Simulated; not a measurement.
# ReO6CoSr2, revPBE: a self-consistent calculation at fixed positions

Program: an electronic-structure code (development build), plane waves with its own PAW datasets. The cell is a known structure type with other elements put in, at an estimated volume. It was generated, and needn't be a real material.

## Input

Lengths are in Å, energies in eV and positions fractional. Keys for the starting density, mixing and convergence are left out.

```yaml
crystal:
  lattice:
    - [0.0, 5.53420553, 0.0]
    - [5.53420553, 0.0, 0.0]
    - [2.76710276, 2.76710276, -3.93557494]
  atoms:
    - { symbol: Re, position: [0.0, 0.0, 0.0] }
    - { symbol: O, position: [0.2466, 0.2466, 0.0] }
    - { symbol: O, position: [0.2466, 0.7534, 0.0] }
    - { symbol: O, position: [0.7534, 0.7534, 0.0] }
    - { symbol: O, position: [0.7534, 0.2466, 0.0] }
    - { symbol: Co, position: [0.5, 0.5, 0.0] }
    - { symbol: O, position: [0.2471, 0.2471, 0.5058] }
    - { symbol: O, position: [0.7529, 0.7529, 0.4942] }
    - { symbol: Sr, position: [0.75, 0.25, 0.5] }
    - { symbol: Sr, position: [0.25, 0.75, 0.5] }
kpoints:
  mp_grid: { grid: [4, 4, 5], shift: [0.0, 0.0, 0.5] }
magnetization:
  spin_polarized: false
scf:
  occupations: { method: fermi_dirac }
  lower_state_search: "off"
hamiltonian:
  pseudopotentials: { kind: paw }
  xc: revpbe
basis:
  ecutwfc: 420
```

## Result

- Free energy: -26521.8713 eV per cell, -2652.1871 eV per atom (its zero depends on the PAW datasets)
- Energy extrapolated to zero smearing: -26521.7259 eV per cell
- Valence electrons: 88
- k-points at the start of the run: 27
- Spin: not polarised

Electrons near each atom are the smooth valence density's integral over a sphere (radii in Å: Re 1.40, O 0.95, Co 1.39, Sr 1.40). The spheres may overlap, only waves up to 11 Å⁻¹ are summed, and the values aren't ionic charges.

| Atom | Electrons |
|---|---|
| Re 1 | 14.60 |
| O 2 | 5.74 |
| O 3 | 5.74 |
| O 4 | 5.74 |
| O 5 | 5.74 |
| Co 6 | 17.24 |
| O 7 | 5.73 |
| O 8 | 5.73 |
| Sr 9 | 8.03 |
| Sr 10 | 8.03 |

Long-wave Fourier components of the smooth valence density, as the integral over the cell of the density times exp(-iG·r), in electrons:

| h k l | d, Å | Re | Im |
|---|---|---|---|
| 0 1 0 | 4.527 | -2.92 | 0.00 |
| 0 1 1 | 4.527 | -2.92 | 0.00 |
| 1 0 0 | 4.527 | -2.92 | 0.00 |
| 1 0 1 | 4.527 | -2.92 | 0.00 |
| 0 0 1 | 3.936 | 22.1 | 0.00 |
| 1 -1 0 | 3.913 | 22.1 | 0.00 |
| 1 1 1 | 3.913 | 22.1 | 0.00 |
| 1 1 2 | 2.775 | 19.2 | 0.00 |
| 1 1 0 | 2.775 | 19.2 | 0.00 |
| 1 -1 1 | 2.775 | 19.2 | 0.00 |
| 1 -1 -1 | 2.775 | 19.2 | 0.00 |
| 0 2 1 | 2.767 | 19.2 | 0.00 |
| 2 0 1 | 2.767 | 19.2 | 0.00 |
| 0 1 2 | 2.371 | -4.99 | 0.00 |

This state isn't known to be the ground state. Spin polarisation was switched off, and a magnetic state may lie much lower.
